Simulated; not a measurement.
# AlLiGe, r2SCAN: a self-consistent calculation at fixed positions

Program: an electronic-structure code (development build), plane waves with its own PAW datasets. The cell is a crystal's, with a point defect. It was generated, and needn't be a real material.

## Input

Lengths are in Å, energies in eV and positions fractional. Keys for the starting density, mixing and convergence are left out.

```yaml
crystal:
  lattice:
    - [-0.026545, 2.934927, 3.021617]
    - [2.96301, -0.076173, 3.071245]
    - [2.885695, 2.90724, 0.001142]
  atoms:
    - { symbol: Al, position: [0.456774, 0.528301, 0.492054] }
    - { symbol: Li, position: [0.766527, 0.746251, 0.744609] }
    - { symbol: Ge, position: [0.237454, 0.251132, 0.262327] }
kpoints:
  mp_grid: { grid: [5, 5, 5], shift: [0.0, 0.0, 0.0] }
magnetization:
  spin_polarized: false
scf:
  occupations: { method: tetrahedron }
  lower_state_search: "off"
hamiltonian:
  pseudopotentials: { kind: paw }
  xc: r2scan
basis:
  ecutwfc: 500
```

## Result

- Free energy: -5048.8028 eV per cell, -1682.9343 eV per atom (its zero depends on the PAW datasets)
- Valence electrons: 20
- k-points at the start of the run: 63
- Spin: not polarised

Electrons near each atom are the smooth valence density's integral over a sphere (radii in Å: Al 1.40, Li 1.40, Ge 1.40). The spheres may overlap, only waves up to 11 Å⁻¹ are summed, and the values aren't ionic charges.

| Atom | Electrons |
|---|---|
| Al 1 | 2.24 |
| Li 2 | 2.79 |
| Ge 3 | 13.12 |

Long-wave Fourier components of the smooth valence density, as the integral over the cell of the density times exp(-iG·r), in electrons:

| h k l | d, Å | Re | Im |
|---|---|---|---|
| 0 1 0 | 3.519 | -1.00 | -8.49 |
| 1 0 0 | 3.444 | 0.28 | -8.73 |
| 1 1 1 | 3.400 | -0.81 | 8.37 |
| 0 0 1 | 3.398 | -1.64 | -8.47 |
| 1 1 0 | 3.045 | -11.1 | -0.48 |
| 1 0 1 | 2.958 | -11.0 | 0.28 |
| 0 1 1 | 2.936 | -10.9 | 0.64 |
| 0 1 -1 | 2.139 | 9.07 | 0.54 |
| 1 2 1 | 2.131 | 9.03 | -0.13 |
| 1 -1 0 | 2.121 | 8.99 | 0.42 |
| 2 1 1 | 2.105 | 8.92 | 0.28 |
| 1 0 -1 | 2.096 | 8.84 | 0.94 |
| 1 1 2 | 2.048 | 8.73 | -0.65 |
| 1 2 0 | 1.848 | -0.29 | 5.26 |

This state isn't known to be the ground state.
